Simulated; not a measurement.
# Te4Sc4, a composed functional: a self-consistent calculation at fixed positions

Program: an electronic-structure code (development build), plane waves with its own PAW datasets. The cell is disordered. It was generated, and needn't be a real material.

## Input

Lengths are in Å, energies in eV and positions fractional. Keys for the starting density, mixing and convergence are left out.

```yaml
crystal:
  lattice:
    - [5.239404, 1.119565, -0.496979]
    - [0.066105, 6.503239, -0.193904]
    - [-1.264215, 1.331645, 6.671987]
  atoms:
    - { symbol: Te, position: [0.398421, 0.981454, 0.142295] }
    - { symbol: Te, position: [0.862954, 0.632454, 0.41935] }
    - { symbol: Te, position: [0.314163, 0.563162, 0.248513] }
    - { symbol: Te, position: [0.299776, 0.808327, 0.554246] }
    - { symbol: Sc, position: [0.813852, 0.128965, 0.963061] }
    - { symbol: Sc, position: [0.744223, 0.096639, 0.493209] }
    - { symbol: Sc, position: [0.218165, 0.423202, 0.842275] }
    - { symbol: Sc, position: [0.702613, 0.643051, 0.96876] }
kpoints:
  mp_grid: { grid: [4, 3, 3], shift: [0.5, 0.5, 0.5] }
magnetization:
  spin_polarized: false
scf:
  occupations: { method: gaussian, width: 0.0122 }
  lower_state_search: "off"
hamiltonian:
  pseudopotentials: { kind: paw }
  xc: { exchange: { b88: 0.58, slater: 0.42 }, correlation: pbe }
basis:
  ecutwfc: 420
```

## Result

- Free energy: -36052.6759 eV per cell, -4506.5845 eV per atom (its zero depends on the PAW datasets)
- Energy extrapolated to zero smearing: -36052.6753 eV per cell
- Valence electrons: 108
- k-points at the start of the run: 18
- Spin: not polarised

Electrons near each atom are the smooth valence density's integral over a sphere (radii in Å: Te 1.40, Sc 1.40). The spheres may overlap, only waves up to 11 Å⁻¹ are summed, and the values aren't ionic charges.

| Atom | Electrons |
|---|---|
| Te 1 | 14.26 |
| Te 2 | 14.22 |
| Te 3 | 14.17 |
| Te 4 | 14.18 |
| Sc 5 | 9.40 |
| Sc 6 | 9.33 |
| Sc 7 | 9.44 |
| Sc 8 | 9.45 |

Long-wave Fourier components of the smooth valence density, as its integral over the cell times exp(-iG·r), in electrons:

| h k l | d, Å | Re | Im |
|---|---|---|---|
| 0 0 1 | 6.570 | -2.22 | -15.4 |
| 0 1 0 | 6.186 | -3.39 | 20.9 |
| 0 1 1 | 5.108 | 10.3 | -14.3 |
| 1 0 0 | 5.049 | -8.83 | -5.67 |
| 1 0 -1 | 4.665 | -3.02 | -8.50 |
| 1 1 0 | 4.554 | -0.63 | 1.43 |
| 0 1 -1 | 4.073 | -8.64 | -15.2 |
| 1 1 -1 | 3.895 | -7.55 | -8.04 |
| 1 1 1 | 3.607 | -7.03 | -0.86 |
| 1 -1 -1 | 3.575 | 17.1 | 3.08 |
| 1 0 1 | 3.561 | -11.1 | 8.44 |
| 1 -1 0 | 3.482 | -16.8 | 10.4 |
| 0 0 2 | 3.285 | 17.2 | 4.45 |
| 0 1 2 | 3.213 | 18.3 | -16.9 |

This state isn't known to be the ground state.
